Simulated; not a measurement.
# BiPb, PBE: a self-consistent calculation at fixed positions

Program: an electronic-structure code (development build), plane waves with its own PAW datasets. The cell is a known structure type with other elements put in, then strained and with its atoms displaced. It was generated, and needn't be a real material.

## Input

Lengths are in Å, energies in eV and positions fractional. Keys for the starting density, mixing and convergence are left out.

```yaml
crystal:
  lattice:
    - [4.007385, 0.029144, -0.026504]
    - [0.029144, 3.922671, -0.035038]
    - [-0.026504, -0.035038, 4.037912]
  atoms:
    - { symbol: Bi, position: [0.513203, 0.535048, 0.50383] }
    - { symbol: Pb, position: [0.934504, 0.987179, 0.067617] }
kpoints:
  mp_grid: { grid: [5, 5, 5], shift: [0.0, 0.5, 0.5] }
magnetization:
  spin_polarized: false
scf:
  occupations: { method: gaussian, width: 0.2027 }
  lower_state_search: "off"
hamiltonian:
  pseudopotentials: { kind: paw }
  xc: pbe
basis:
  ecutwfc: 420
```

## Result

- Free energy: -24302.6610 eV per cell, -12151.3305 eV per atom (its zero depends on the PAW datasets)
- Energy extrapolated to zero smearing: -24302.6393 eV per cell
- Valence electrons: 29
- k-points at the start of the run: 63
- Spin: not polarised

Electrons near each atom are the smooth valence density's integral over a sphere (radii in Å: Bi 1.40, Pb 1.40). The spheres may overlap, only waves up to 11 Å⁻¹ are summed, and the values aren't ionic charges.

| Atom | Electrons |
|---|---|
| Bi 1 | 12.78 |
| Pb 2 | 11.96 |

Long-wave Fourier components of the smooth valence density, as its integral over the cell times exp(-iG·r), in electrons:

| h k l | d, Å | Re | Im |
|---|---|---|---|
| 0 0 1 | 4.037 | -1.48 | -3.70 |
| 1 0 0 | 4.007 | -1.39 | 4.67 |
| 0 1 0 | 3.922 | -0.41 | 2.94 |
| 1 0 -1 | 2.863 | 12.2 | 4.81 |
| 0 1 -1 | 2.838 | 13.4 | 1.94 |
| 1 0 1 | 2.826 | 14.3 | -0.88 |
| 1 1 0 | 2.823 | 13.1 | 1.10 |
| 0 1 1 | 2.789 | 13.5 | -4.07 |
| 1 -1 0 | 2.783 | 13.6 | 3.22 |
| 1 1 -1 | 2.338 | -2.10 | 5.86 |
| 1 -1 1 | 2.295 | -0.18 | -1.11 |
| 1 1 1 | 2.290 | 0.09 | 2.11 |
| 1 -1 -1 | 2.288 | -1.55 | 2.73 |
| 0 0 2 | 2.019 | 7.27 | -3.45 |

This state isn't known to be the ground state.
